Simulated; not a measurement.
# O2NaTl, r2SCAN: a self-consistent calculation at fixed positions

Program: an electronic-structure code (development build), plane waves with its own PAW datasets. The cell is strained, with displaced atoms. It was generated, and needn't be a real material.

## Input

Lengths are in Å, energies in eV and positions fractional. Keys for the starting density, mixing and convergence are left out.

```yaml
crystal:
  lattice:
    - [1.645662, 3.023958, -0.008025]
    - [-1.801693, 3.114043, 0.031674]
    - [-0.013168, -2.023584, 5.442057]
  atoms:
    - { symbol: O, position: [0.237856, 0.257598, 0.752839] }
    - { symbol: O, position: [0.757459, 0.754196, 0.254004] }
    - { symbol: Na, position: [0.48629, 0.510312, 0.502309] }
    - { symbol: Tl, position: [0.994718, 0.00425, 0.002558] }
kpoints:
  mp_grid: { grid: [6, 6, 4], shift: [0.0, 0.0, 0.5] }
magnetization:
  spin_polarized: false
scf:
  occupations: { method: fermi_dirac, width: 0.026 }
  lower_state_search: "off"
hamiltonian:
  pseudopotentials: { kind: paw }
  xc: r2scan
basis:
  ecutwfc: 500
```

## Result

- Free energy: -14083.6087 eV per cell, -3520.9022 eV per atom (its zero depends on the PAW datasets)
- Energy extrapolated to zero smearing: -14083.6087 eV per cell
- Valence electrons: 34
- k-points at the start of the run: 72
- Spin: not polarised

Electrons near each atom are the smooth valence density's integral over a sphere (radii in Å: O 0.95, Na 1.40, Tl 1.40). The spheres may overlap, only waves up to 11 Å⁻¹ are summed, and the values aren't ionic charges.

| Atom | Electrons |
|---|---|
| O 1 | 5.53 |
| O 2 | 5.53 |
| Na 3 | 8.40 |
| Tl 4 | 11.09 |

Long-wave Fourier components of the smooth valence density, as the integral over the cell of the density times exp(-iG·r), in electrons:

| h k l | d, Å | Re | Im |
|---|---|---|---|
| 0 0 1 | 5.449 | 2.30 | -0.05 |
| 0 1 0 | 3.031 | 0.18 | 0.25 |
| 1 1 -1 | 3.010 | -0.19 | -0.09 |
| 1 0 0 | 2.884 | 0.62 | -0.34 |
| 1 1 0 | 2.877 | 4.38 | 0.38 |
| 0 1 -1 | 2.852 | 4.34 | -0.26 |
| 1 0 -1 | 2.780 | 4.27 | 0.66 |
| 0 0 2 | 2.724 | 4.26 | -0.03 |
| 0 1 1 | 2.484 | 19.4 | -1.17 |
| 1 1 -2 | 2.444 | 19.1 | 0.67 |
| 1 0 1 | 2.367 | 18.5 | 0.46 |
| 1 1 1 | 2.244 | -0.62 | -0.10 |
| 0 1 -2 | 2.212 | -0.93 | 0.23 |
| 1 0 -2 | 2.204 | -1.41 | -0.38 |

This state isn't known to be the ground state.
